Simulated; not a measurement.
# O6Sc2Pt2, PBEsol: a self-consistent calculation at fixed positions

Program: an electronic-structure code (development build), plane waves with its own PAW datasets. The cell is a known structure type with other elements put in, at an estimated volume, with no exact symmetry. It was generated, and needn't be a real material.

## Input

Lengths are in Å, energies in eV and positions fractional. Keys for the starting density, mixing and convergence are left out.

```yaml
crystal:
  lattice:
    - [3.09208043, -0.03196474, -0.02389636]
    - [1.5967635, -4.86775135, -0.00242766]
    - [0.05620564, 0.01411222, -7.18664611]
  atoms:
    - { symbol: O, position: [0.930927, 0.196751, 0.729303] }
    - { symbol: O, position: [0.08973, 0.866311, 0.23682] }
    - { symbol: Sc, position: [0.216131, 0.489956, 0.7471] }
    - { symbol: Sc, position: [0.741948, 0.491251, 0.254952] }
    - { symbol: O, position: [0.634603, 0.741876, 0.951854] }
    - { symbol: O, position: [0.336349, 0.251519, 0.458482] }
    - { symbol: O, position: [0.350374, 0.244076, 0.05414] }
    - { symbol: O, position: [0.679863, 0.753047, 0.54209] }
    - { symbol: Pt, position: [0.974253, 0.984018, 0.00016] }
    - { symbol: Pt, position: [0.971645, 0.011229, 0.503535] }
kpoints:
  mp_grid: { grid: [6, 4, 3], shift: [0.0, 0.0, 0.0] }
magnetization:
  spin_polarized: false
scf:
  occupations: { method: fermi_dirac }
  lower_state_search: "off"
hamiltonian:
  pseudopotentials: { kind: paw }
  xc: pbesol
basis:
  ecutwfc: 420
```

## Result

- Free energy: -32354.0163 eV per cell, -3235.4016 eV per atom (its zero depends on the PAW datasets)
- Energy extrapolated to zero smearing: -32353.9140 eV per cell
- Valence electrons: 94
- k-points at the start of the run: 38
- Spin: not polarised

Electrons near each atom are the smooth valence density's integral over a sphere (radii in Å: O 0.95, Sc 1.40, Pt 1.40). The spheres may overlap, only waves up to 11 Å⁻¹ are summed, and the values aren't ionic charges.

| Atom | Electrons |
|---|---|
| O 1 | 5.81 |
| O 2 | 5.82 |
| Sc 3 | 9.77 |
| Sc 4 | 9.47 |
| O 5 | 5.74 |
| O 6 | 5.76 |
| O 7 | 5.68 |
| O 8 | 5.76 |
| Pt 9 | 17.93 |
| Pt 10 | 18.10 |

Long-wave Fourier components of the smooth valence density, as its integral over the cell times exp(-iG·r), in electrons:

| h k l | d, Å | Re | Im |
|---|---|---|---|
| 0 0 1 | 7.186 | -0.94 | 0.14 |
| 0 1 0 | 4.851 | 17.2 | -1.65 |
| 0 1 -1 | 4.028 | -2.52 | 4.84 |
| 0 1 1 | 4.013 | 3.10 | 1.69 |
| 0 0 2 | 3.593 | 16.9 | -2.74 |
| 1 1 0 | 2.963 | 12.4 | 1.59 |
| 1 0 0 | 2.928 | 19.7 | 3.08 |
| 0 1 -2 | 2.893 | 29.8 | 3.70 |
| 0 1 2 | 2.881 | 27.0 | 0.24 |
| 1 1 1 | 2.753 | -3.87 | -1.93 |
| 1 0 1 | 2.727 | 2.09 | 1.06 |
| 1 1 -1 | 2.726 | 5.24 | 3.89 |
| 1 0 -1 | 2.696 | -4.70 | -3.08 |
| 0 2 0 | 2.425 | 8.62 | 2.71 |

This state isn't known to be the ground state.
